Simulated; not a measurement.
# H2O4In2, PBE: a self-consistent calculation at fixed positions

Program: an electronic-structure code (development build), plane waves with its own PAW datasets. The cell matches entry 1527723 of the Crystallography Open Database, at 0.976 times its volume per atom.

## Input

Lengths are in Å, energies in eV and positions fractional. Keys for the starting density, mixing and convergence are left out.

```yaml
crystal:
  lattice:
    - [5.217878, 0.0, 0.0]
    - [0.0, 4.523484, 0.0]
    - [0.0, 0.0, 3.243814]
  atoms:
    - { symbol: H, position: [0.52, 0.213, 0.0] }
    - { symbol: H, position: [0.02, 0.787, 0.5] }
    - { symbol: O, position: [0.636, 0.018, 0.0] }
    - { symbol: O, position: [0.136, 0.982, 0.5] }
    - { symbol: O, position: [0.362, 0.478, 0.0] }
    - { symbol: O, position: [0.862, 0.522, 0.5] }
    - { symbol: In, position: [0.0, 0.26438, 0.0] }
    - { symbol: In, position: [0.5, 0.73562, 0.5] }
kpoints:
  mp_grid: { grid: [4, 4, 6], shift: [0.0, 0.5, 0.5] }
magnetization:
  spin_polarized: false
scf:
  occupations: { method: fermi_dirac }
  lower_state_search: "off"
hamiltonian:
  pseudopotentials: { kind: paw }
  xc: pbe
basis:
  ecutwfc: 420
```

## Result

- Free energy: -13498.0009 eV per cell, -1687.2501 eV per atom (its zero depends on the PAW datasets)
- Energy extrapolated to zero smearing: -13498.0009 eV per cell
- Valence electrons: 52
- k-points at the start of the run: 18
- Spin: not polarised

Electrons near each atom are the smooth valence density's integral over a sphere (radii in Å: H 0.66, O 0.95, In 1.40). The spheres may overlap, only waves up to 11 Å⁻¹ are summed, and the values aren't ionic charges.

| Atom | Electrons |
|---|---|
| H 1 | 0.89 |
| H 2 | 0.89 |
| O 3 | 5.84 |
| O 4 | 5.84 |
| O 5 | 5.75 |
| O 6 | 5.75 |
| In 7 | 11.73 |
| In 8 | 11.73 |

Long-wave Fourier components of the smooth valence density, as its integral over the cell times exp(-iG·r), in electrons:

| h k l | d, Å | Re | Im |
|---|---|---|---|
| 0 1 0 | 4.524 | -1.48 | 0.00 |
| 1 1 0 | 3.418 | -0.03 | -13.8 |
| 1 -1 0 | 3.418 | 0.03 | 13.8 |
| 1 0 1 | 2.755 | 1.91 | 0.00 |
| 1 0 -1 | 2.755 | 1.91 | 0.00 |
| 0 1 1 | 2.636 | 0.00 | -16.3 |
| 0 1 -1 | 2.636 | 0.00 | -16.3 |
| 2 0 0 | 2.609 | 11.7 | -0.23 |
| 1 1 1 | 2.353 | -1.35 | 11.2 |
| 1 1 -1 | 2.353 | -1.35 | 11.2 |
| 1 -1 1 | 2.353 | -1.35 | 11.2 |
| 1 -1 -1 | 2.353 | -1.35 | 11.2 |
| 0 2 0 | 2.262 | 1.89 | 0.00 |
| 2 1 0 | 2.260 | -0.68 | -14.0 |

This state isn't known to be the ground state.
